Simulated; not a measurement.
# BRh3Dy, PBEsol: a self-consistent calculation at fixed positions

Program: an electronic-structure code (development build), plane waves with its own PAW datasets. The cell is strained, with displaced atoms. It was generated, and needn't be a real material.

## Input

Lengths are in Å, energies in eV and positions fractional. Keys for the starting density, mixing and convergence are left out.

```yaml
crystal:
  lattice:
    - [4.144546, -0.006943, 0.027334]
    - [-0.006943, 4.297708, -0.034937]
    - [0.027334, -0.034937, 4.287869]
  atoms:
    - { symbol: B, position: [0.498409, 0.509289, 0.502092] }
    - { symbol: Rh, position: [0.002424, 0.496766, 0.492376] }
    - { symbol: Rh, position: [0.500181, 0.997116, 0.4957] }
    - { symbol: Rh, position: [0.503979, 0.490823, 0.996022] }
    - { symbol: Dy, position: [0.999504, 0.994161, 0.001156] }
kpoints:
  mp_grid: { grid: [4, 4, 4], shift: [0.5, 0.5, 0.0] }
magnetization:
  spin_polarized: false
scf:
  occupations: { method: fermi_dirac }
  lower_state_search: "off"
hamiltonian:
  pseudopotentials: { kind: paw }
  xc: pbesol
basis:
  ecutwfc: 420
```

## Result

- Free energy: -29664.8350 eV per cell, -5932.9670 eV per atom (its zero depends on the PAW datasets)
- Energy extrapolated to zero smearing: -29664.3590 eV per cell
- Valence electrons: 74
- k-points at the start of the run: 32
- Spin: not polarised

Electrons near each atom are the smooth valence density's integral over a sphere (radii in Å: B 1.15, Rh 1.40, Dy 1.40). The spheres may overlap, only waves up to 11 Å⁻¹ are summed, and the values aren't ionic charges.

| Atom | Electrons |
|---|---|
| B 1 | 3.29 |
| Rh 2 | 16.40 |
| Rh 3 | 16.33 |
| Rh 4 | 16.33 |
| Dy 5 | 17.95 |

Long-wave Fourier components of the smooth valence density, as its integral over the cell times exp(-iG·r), in electrons:

| h k l | d, Å | Re | Im |
|---|---|---|---|
| 0 1 0 | 4.297 | 0.12 | -0.11 |
| 0 0 1 | 4.287 | 0.11 | -0.76 |
| 1 0 0 | 4.144 | 0.15 | 0.17 |
| 0 1 -1 | 3.060 | 3.27 | -0.06 |
| 0 1 1 | 3.011 | 3.25 | -0.39 |
| 1 0 1 | 2.999 | 3.25 | -0.13 |
| 1 -1 0 | 2.988 | 3.20 | -0.61 |
| 1 1 0 | 2.978 | 3.22 | 0.54 |
| 1 0 -1 | 2.961 | 3.24 | 1.07 |
| 1 -1 1 | 2.475 | 36.3 | -0.83 |
| 1 1 -1 | 2.448 | 35.9 | 0.14 |
| 1 1 1 | 2.444 | 35.8 | 1.76 |
| 1 -1 -1 | 2.428 | 35.5 | -2.41 |
| 0 2 0 | 2.149 | 32.0 | 2.02 |

This state isn't known to be the ground state.
